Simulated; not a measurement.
# Pt6Hg2Ni, r2SCAN: a self-consistent calculation at fixed positions

Program: an electronic-structure code (development build), plane waves with its own PAW datasets. The cell is a crystal's, with a point defect. It was generated, and needn't be a real material.

## Input

Lengths are in Å, energies in eV and positions fractional. Keys for the starting density, mixing and convergence are left out.

```yaml
crystal:
  lattice:
    - [0.184032, 0.125402, 6.400571]
    - [5.66717, -3.870816, 3.279101]
    - [5.407528, 3.763251, -2.976558]
  atoms:
    - { symbol: Pt, position: [0.001039, 0.498012, 0.513477] }
    - { symbol: Pt, position: [0.494199, 0.010685, 0.494668] }
    - { symbol: Pt, position: [0.00583, 0.993218, 0.502413] }
    - { symbol: Pt, position: [0.505811, 0.503564, 0.003246] }
    - { symbol: Pt, position: [0.995923, 0.497649, 0.993789] }
    - { symbol: Hg, position: [0.488363, 0.001366, 0.992939] }
    - { symbol: Hg, position: [0.001508, 0.999356, 0.999575] }
    - { symbol: Pt, position: [0.497414, 0.49869, 0.494646] }
    - { symbol: Ni, position: [0.976026, 0.770896, 0.770543] }
kpoints:
  mp_grid: { grid: [4, 3, 3], shift: [0.5, 0.0, 0.0] }
magnetization:
  spin_polarized: false
scf:
  occupations: { method: fermi_dirac }
  lower_state_search: "off"
hamiltonian:
  pseudopotentials: { kind: paw }
  xc: r2scan
basis:
  ecutwfc: 500
```

## Result

- Free energy: -108704.6189 eV per cell, -12078.2910 eV per atom (its zero depends on the PAW datasets)
- Energy extrapolated to zero smearing: -108704.3353 eV per cell
- Valence electrons: 166
- k-points at the start of the run: 18
- Spin: not polarised

Electrons near each atom are the smooth valence density's integral over a sphere (radii in Å: Pt 1.40, Hg 1.40, Ni 1.38). The spheres may overlap, only waves up to 11 Å⁻¹ are summed, and the values aren't ionic charges.

| Atom | Electrons |
|---|---|
| Pt 1 | 16.43 |
| Pt 2 | 16.54 |
| Pt 3 | 16.53 |
| Pt 4 | 16.49 |
| Pt 5 | 16.57 |
| Hg 6 | 18.36 |
| Hg 7 | 18.43 |
| Pt 8 | 16.40 |
| Ni 9 | 17.50 |

Long-wave Fourier components of the smooth valence density, as its integral over the cell times exp(-iG·r), in electrons:

| h k l | d, Å | Re | Im |
|---|---|---|---|
| 0 1 0 | 6.413 | 5.74 | 16.0 |
| 0 0 1 | 6.287 | 5.78 | 18.3 |
| 1 1 0 | 5.673 | -0.30 | 14.6 |
| 0 1 1 | 5.530 | -12.2 | 4.43 |
| 1 0 -1 | 5.402 | 4.51 | -17.5 |
| 1 0 0 | 5.028 | 15.8 | 0.56 |
| 1 1 -1 | 4.839 | 15.5 | 1.54 |
| 0 1 -1 | 3.877 | 18.3 | 1.05 |
| 1 1 1 | 3.779 | -14.6 | -3.68 |
| 1 2 0 | 3.747 | -14.5 | 4.28 |
| 1 -1 -1 | 3.664 | -13.4 | -3.40 |
| 1 0 -2 | 3.545 | -13.4 | -3.56 |
| 0 2 1 | 3.357 | -2.00 | -12.2 |
| 0 1 2 | 3.303 | -1.80 | -11.2 |

This state isn't known to be the ground state.
